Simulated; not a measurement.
# Ba4Bi2Sb2O12C, PBE: a self-consistent calculation at fixed positions

Program: an electronic-structure code (development build), plane waves with its own PAW datasets. The cell is a crystal's, with a point defect. It was generated, and needn't be a real material.

## Input

Lengths are in Å, energies in eV and positions fractional. Keys for the starting density, mixing and convergence are left out.

```yaml
crystal:
  lattice:
    - [3.100539, 1.606994, 5.196999]
    - [-2.968447, 1.668867, 5.093847]
    - [-2.861279, -8.498881, 5.214567]
  atoms:
    - { symbol: Ba, position: [0.38782, 0.246156, 0.119572] }
    - { symbol: Ba, position: [0.882084, 0.26618, 0.624458] }
    - { symbol: Ba, position: [0.11693, 0.757735, 0.385304] }
    - { symbol: Ba, position: [0.604584, 0.771935, 0.875096] }
    - { symbol: Bi, position: [0.992748, 0.0184, 0.989898] }
    - { symbol: Bi, position: [0.495582, 0.001707, 0.494137] }
    - { symbol: Sb, position: [0.75227, 0.509188, 0.250591] }
    - { symbol: Sb, position: [0.260522, 0.490685, 0.750701] }
    - { symbol: O, position: [0.911173, 0.685888, 0.135753] }
    - { symbol: O, position: [0.410882, 0.672887, 0.635846] }
    - { symbol: O, position: [0.61684, 0.761126, 0.344684] }
    - { symbol: O, position: [0.122299, 0.762757, 0.86174] }
    - { symbol: O, position: [0.078831, 0.278963, 0.378666] }
    - { symbol: O, position: [0.581765, 0.273128, 0.887434] }
    - { symbol: O, position: [0.605554, 0.301758, 0.370037] }
    - { symbol: O, position: [0.1081, 0.293204, 0.868626] }
    - { symbol: O, position: [0.89175, 0.224923, 0.154252] }
    - { symbol: O, position: [0.391583, 0.219595, 0.652618] }
    - { symbol: O, position: [0.418598, 0.736452, 0.113069] }
    - { symbol: O, position: [0.925359, 0.72768, 0.617771] }
    - { symbol: C, position: [0.378025, 0.527925, 0.881944] }
kpoints:
  mp_grid: { grid: [4, 4, 2], shift: [0.5, 0.0, 0.0] }
magnetization:
  spin_polarized: false
scf:
  occupations: { method: fermi_dirac }
  lower_state_search: "off"
hamiltonian:
  pseudopotentials: { kind: paw }
  xc: pbe
basis:
  ecutwfc: 420
```

## Result

- Free energy: -68616.8948 eV per cell, -3267.4712 eV per atom (its zero depends on the PAW datasets)
- Energy extrapolated to zero smearing: -68616.8071 eV per cell
- Valence electrons: 176
- k-points at the start of the run: 16
- Spin: not polarised

Electrons near each atom are the smooth valence density's integral over a sphere (radii in Å: Ba 1.40, Bi 1.40, Sb 1.40, O 0.95, C 1.06). The spheres may overlap, only waves up to 11 Å⁻¹ are summed, and the values aren't ionic charges.

| Atom | Electrons |
|---|---|
| Ba 1 | 7.43 |
| Ba 2 | 7.36 |
| Ba 3 | 7.36 |
| Ba 4 | 7.46 |
| Bi 5 | 12.86 |
| Bi 6 | 12.69 |
| Sb 7 | 13.98 |
| Sb 8 | 14.57 |
| O 9 | 5.71 |
| O 10 | 5.75 |
| O 11 | 5.75 |
| O 12 | 5.83 |
| O 13 | 5.67 |
| O 14 | 5.91 |
| O 15 | 5.68 |
| O 16 | 5.73 |
| O 17 | 5.65 |
| O 18 | 5.69 |
| O 19 | 5.63 |
| O 20 | 5.64 |
| C 21 | 5.06 |

Long-wave Fourier components of the smooth valence density, as its integral over the cell times exp(-iG·r), in electrons:

| h k l | d, Å | Re | Im |
|---|---|---|---|
| 0 0 1 | 9.722 | 3.35 | 2.90 |
| 1 0 0 | 5.307 | -3.59 | -2.66 |
| 1 1 0 | 5.238 | 1.65 | 0.32 |
| 1 1 1 | 5.162 | -7.04 | 4.46 |
| 0 1 1 | 5.156 | 0.35 | -2.79 |
| 1 0 -1 | 4.923 | -13.4 | 0.53 |
| 0 1 0 | 4.917 | -11.7 | -1.13 |
| 0 0 2 | 4.861 | -6.01 | 5.65 |
| 1 0 1 | 4.432 | 41.0 | -5.09 |
| 0 1 2 | 4.263 | 39.9 | -0.18 |
| 1 1 -1 | 4.206 | 44.0 | -2.54 |
| 1 1 2 | 4.091 | 1.11 | 4.56 |
| 0 1 -1 | 3.885 | -1.65 | 1.36 |
| 1 0 -2 | 3.830 | -1.97 | 0.54 |

This state isn't known to be the ground state.
